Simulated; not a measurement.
# Bi8Mg8Ba4, a composed functional: a self-consistent calculation at fixed positions

Program: an electronic-structure code (development build), plane waves with its own PAW datasets. The cell is disordered. It was generated, and needn't be a real material.

## Input

Lengths are in Å, energies in eV and positions fractional. Keys for the starting density, mixing and convergence are left out.

```yaml
crystal:
  lattice:
    - [9.096068, -2.87403, -1.477088]
    - [7.003989, 7.623523, -0.802288]
    - [-1.452662, -1.824315, 8.353381]
  atoms:
    - { symbol: Bi, position: [0.091257, 0.075073, 0.340934] }
    - { symbol: Bi, position: [0.905384, 0.825434, 0.573868] }
    - { symbol: Bi, position: [0.592633, 0.156956, 0.334255] }
    - { symbol: Bi, position: [0.013503, 0.384884, 0.026737] }
    - { symbol: Bi, position: [0.656249, 0.466295, 0.916825] }
    - { symbol: Bi, position: [0.489586, 0.801386, 0.916094] }
    - { symbol: Bi, position: [0.287812, 0.115328, 0.127586] }
    - { symbol: Bi, position: [0.333386, 0.187617, 0.588132] }
    - { symbol: Mg, position: [0.673905, 0.152195, 0.702304] }
    - { symbol: Mg, position: [0.975862, 0.16691, 0.685577] }
    - { symbol: Mg, position: [0.25773, 0.888471, 0.612626] }
    - { symbol: Mg, position: [0.730527, 0.034726, 4.3e-05] }
    - { symbol: Mg, position: [0.581469, 0.894592, 0.664326] }
    - { symbol: Mg, position: [0.36403, 0.306898, 0.97198] }
    - { symbol: Mg, position: [0.489685, 0.857975, 0.292887] }
    - { symbol: Mg, position: [0.817052, 0.315053, 0.202191] }
    - { symbol: Ba, position: [0.013105, 0.747345, 0.170515] }
    - { symbol: Ba, position: [0.850614, 0.531423, 0.65759] }
    - { symbol: Ba, position: [0.259426, 0.577437, 0.73962] }
    - { symbol: Ba, position: [0.455647, 0.543896, 0.352031] }
kpoints:
  mp_grid: { grid: [2, 2, 3], shift: [0.0, 0.0, 0.0] }
magnetization:
  spin_polarized: false
scf:
  occupations: { method: fermi_dirac }
  lower_state_search: "off"
hamiltonian:
  pseudopotentials: { kind: paw }
  xc: { exchange: r2scan, correlation: pbe }
basis:
  ecutwfc: 500
```

## Result

- Free energy: -138540.9743 eV per cell, -6927.0487 eV per atom (its zero depends on the PAW datasets)
- Energy extrapolated to zero smearing: -138540.7844 eV per cell
- Valence electrons: 240
- k-points at the start of the run: 8
- Spin: not polarised

Electrons near each atom are the smooth valence density's integral over a sphere (radii in Å: Bi 1.40, Mg 1.40, Ba 1.40). The spheres may overlap, only waves up to 11 Å⁻¹ are summed, and the values aren't ionic charges.

| Atom | Electrons |
|---|---|
| Bi 1 | 12.85 |
| Bi 2 | 12.85 |
| Bi 3 | 12.81 |
| Bi 4 | 12.89 |
| Bi 5 | 12.87 |
| Bi 6 | 12.87 |
| Bi 7 | 12.83 |
| Bi 8 | 12.88 |
| Mg 9 | 8.80 |
| Mg 10 | 8.74 |
| Mg 11 | 8.76 |
| Mg 12 | 8.76 |
| Mg 13 | 8.84 |
| Mg 14 | 8.72 |
| Mg 15 | 8.70 |
| Mg 16 | 8.74 |
| Ba 17 | 7.34 |
| Ba 18 | 7.35 |
| Ba 19 | 7.36 |
| Ba 20 | 7.37 |

Long-wave Fourier components of the smooth valence density, as the integral over the cell of the density times exp(-iG·r), in electrons:

| h k l | d, Å | Re | Im |
|---|---|---|---|
| 0 1 0 | 9.028 | 30.9 | -26.1 |
| 1 0 0 | 8.664 | -18.1 | 2.59 |
| 0 0 1 | 8.098 | 2.76 | 8.26 |
| 1 1 0 | 7.934 | -13.0 | -16.3 |
| 0 1 -1 | 7.054 | -14.1 | -2.93 |
| 1 1 -1 | 6.986 | -1.97 | -11.2 |
| 1 0 -1 | 6.281 | 2.01 | 11.2 |
| 1 0 1 | 5.608 | -15.8 | 1.90 |
| 0 1 1 | 5.350 | -43.5 | -21.1 |
| 1 -1 0 | 5.323 | -8.53 | -3.83 |
| 1 2 -1 | 4.989 | 7.68 | 2.91 |
| 1 1 1 | 4.892 | -14.0 | -16.4 |
| 1 2 0 | 4.823 | -11.6 | 8.11 |
| 2 1 0 | 4.655 | -5.26 | 12.8 |

This state isn't known to be the ground state.
